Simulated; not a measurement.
# In9Cs3, PBE: a self-consistent calculation at fixed positions

Program: an electronic-structure code (development build), plane waves with its own PAW datasets. The cell is strained, with displaced atoms. It was generated, and needn't be a real material.

## Input

Lengths are in Å, energies in eV and positions fractional. Keys for the starting density, mixing and convergence are left out.

```yaml
crystal:
  lattice:
    - [-1.9e-05, 7.00781, -0.002302]
    - [6.977846, -1.9e-05, -0.010656]
    - [3.501618, 3.50664, -8.369267]
  atoms:
    - { symbol: In, position: [0.565795, 0.285001, 0.807604] }
    - { symbol: In, position: [0.717701, 0.393125, 0.219059] }
    - { symbol: In, position: [0.616261, 0.937327, 0.759832] }
    - { symbol: In, position: [0.118525, 0.360685, 0.230091] }
    - { symbol: In, position: [0.521997, 0.525082, 0.976688] }
    - { symbol: In, position: [0.786009, 0.574346, 0.453637] }
    - { symbol: In, position: [0.465156, 0.21125, 0.555641] }
    - { symbol: In, position: [0.749799, 0.981038, 0.424282] }
    - { symbol: In, position: [0.011436, 0.213368, 0.574666] }
    - { symbol: Cs, position: [0.099565, 0.590522, 0.752959] }
    - { symbol: Cs, position: [0.307898, 0.856118, 0.275824] }
    - { symbol: Cs, position: [0.057389, 0.016672, 0.97388] }
kpoints:
  mp_grid: { grid: [3, 3, 2], shift: [0.0, 0.5, 0.0] }
magnetization:
  spin_polarized: false
scf:
  occupations: { method: fermi_dirac }
  lower_state_search: "off"
hamiltonian:
  pseudopotentials: { kind: paw }
  xc: pbe
basis:
  ecutwfc: 420
```

## Result

- Free energy: -67393.2178 eV per cell, -5616.1015 eV per atom (its zero depends on the PAW datasets)
- Energy extrapolated to zero smearing: -67393.1757 eV per cell
- Valence electrons: 144
- k-points at the start of the run: 10
- Spin: not polarised

Electrons near each atom are the smooth valence density's integral over a sphere (radii in Å: In 1.40, Cs 1.40). The spheres may overlap, only waves up to 11 Å⁻¹ are summed, and the values aren't ionic charges.

| Atom | Electrons |
|---|---|
| In 1 | 11.59 |
| In 2 | 11.49 |
| In 3 | 11.64 |
| In 4 | 11.48 |
| In 5 | 11.53 |
| In 6 | 11.49 |
| In 7 | 11.57 |
| In 8 | 11.54 |
| In 9 | 11.46 |
| Cs 10 | 6.70 |
| Cs 11 | 6.69 |
| Cs 12 | 6.71 |

Long-wave Fourier components of the smooth valence density, as its integral over the cell times exp(-iG·r), in electrons:

| h k l | d, Å | Re | Im |
|---|---|---|---|
| 0 0 1 | 8.363 | -17.0 | 3.20 |
| 1 0 1 | 6.465 | -11.2 | -30.6 |
| 1 0 0 | 6.462 | -11.8 | 23.5 |
| 0 1 1 | 6.447 | -10.5 | 21.9 |
| 0 1 0 | 6.433 | -7.74 | -28.1 |
| 1 -1 0 | 4.945 | 0.76 | -2.59 |
| 1 1 1 | 4.945 | 2.09 | -6.75 |
| 1 0 2 | 4.364 | -12.9 | -3.35 |
| 0 1 2 | 4.362 | -13.1 | 5.95 |
| 1 0 -1 | 4.362 | -8.81 | 3.07 |
| 0 1 -1 | 4.349 | -14.3 | -5.43 |
| 1 1 2 | 4.261 | -0.03 | -2.81 |
| 1 -1 -1 | 4.260 | 7.04 | -2.67 |
| 1 -1 1 | 4.253 | 8.11 | -2.90 |

This state isn't known to be the ground state.
